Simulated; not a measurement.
# ThCl6Cs2, r2SCAN: a self-consistent calculation at fixed positions

Program: an electronic-structure code (development build), plane waves with its own PAW datasets. The cell matches entry 2310668 of the Crystallography Open Database, at 1.044 times its volume per atom.

## Input

Lengths are in Å, energies in eV and positions fractional. Keys for the starting density, mixing and convergence are left out.

```yaml
crystal:
  lattice:
    - [7.723508, 0.0, 0.0]
    - [-3.861754, 6.688757, 0.0]
    - [0.0, 0.0, 6.124841]
  atoms:
    - { symbol: Th, position: [0.0, 0.0, 0.0] }
    - { symbol: Cl, position: [0.178, 0.822, 0.256] }
    - { symbol: Cl, position: [0.178, 0.356, 0.256] }
    - { symbol: Cl, position: [0.644, 0.822, 0.256] }
    - { symbol: Cl, position: [0.822, 0.178, 0.744] }
    - { symbol: Cl, position: [0.356, 0.178, 0.744] }
    - { symbol: Cl, position: [0.822, 0.644, 0.744] }
    - { symbol: Cs, position: [0.3333, 0.6667, 0.75] }
    - { symbol: Cs, position: [0.6667, 0.3333, 0.25] }
kpoints:
  mp_grid: { grid: [3, 3, 3], shift: [0.0, 0.0, 0.0] }
magnetization:
  spin_polarized: false
scf:
  occupations: { method: fermi_dirac }
  lower_state_search: "off"
hamiltonian:
  pseudopotentials: { kind: paw }
  xc: r2scan
basis:
  ecutwfc: 500
```

## Result

- Free energy: -31139.2320 eV per cell, -3459.9147 eV per atom (its zero depends on the PAW datasets)
- Energy extrapolated to zero smearing: -31139.2320 eV per cell
- Valence electrons: 72
- k-points at the start of the run: 10
- Spin: not polarised

Electrons near each atom are the smooth valence density's integral over a sphere (radii in Å: Th 1.40, Cl 1.28, Cs 1.40). The spheres may overlap, only waves up to 11 Å⁻¹ are summed, and the values aren't ionic charges.

| Atom | Electrons |
|---|---|
| Th 1 | 8.28 |
| Cl 2 | 6.20 |
| Cl 3 | 6.20 |
| Cl 4 | 6.20 |
| Cl 5 | 6.20 |
| Cl 6 | 6.20 |
| Cl 7 | 6.20 |
| Cs 8 | 6.67 |
| Cs 9 | 6.67 |

Long-wave Fourier components of the smooth valence density, as its integral over the cell times exp(-iG·r), in electrons:

| h k l | d, Å | Re | Im |
|---|---|---|---|
| 1 0 0 | 6.689 | 5.23 | 0.00 |
| 0 1 0 | 6.689 | 5.23 | 0.00 |
| 1 -1 0 | 6.689 | 5.22 | 0.00 |
| 0 0 1 | 6.125 | 7.15 | 0.00 |
| 0 1 1 | 4.517 | 8.00 | 0.00 |
| 0 1 -1 | 4.517 | 5.02 | 0.00 |
| 1 0 1 | 4.517 | 5.02 | 0.00 |
| 1 0 -1 | 4.517 | 8.00 | 0.00 |
| 1 -1 1 | 4.517 | 8.00 | 0.00 |
| 1 -1 -1 | 4.517 | 5.01 | 0.00 |
| 1 1 0 | 3.862 | 5.47 | 0.00 |
| 2 -1 0 | 3.862 | 5.47 | 0.00 |
| 1 -2 0 | 3.862 | 5.47 | 0.00 |
| 2 0 0 | 3.344 | -11.1 | 0.00 |

This state isn't known to be the ground state.
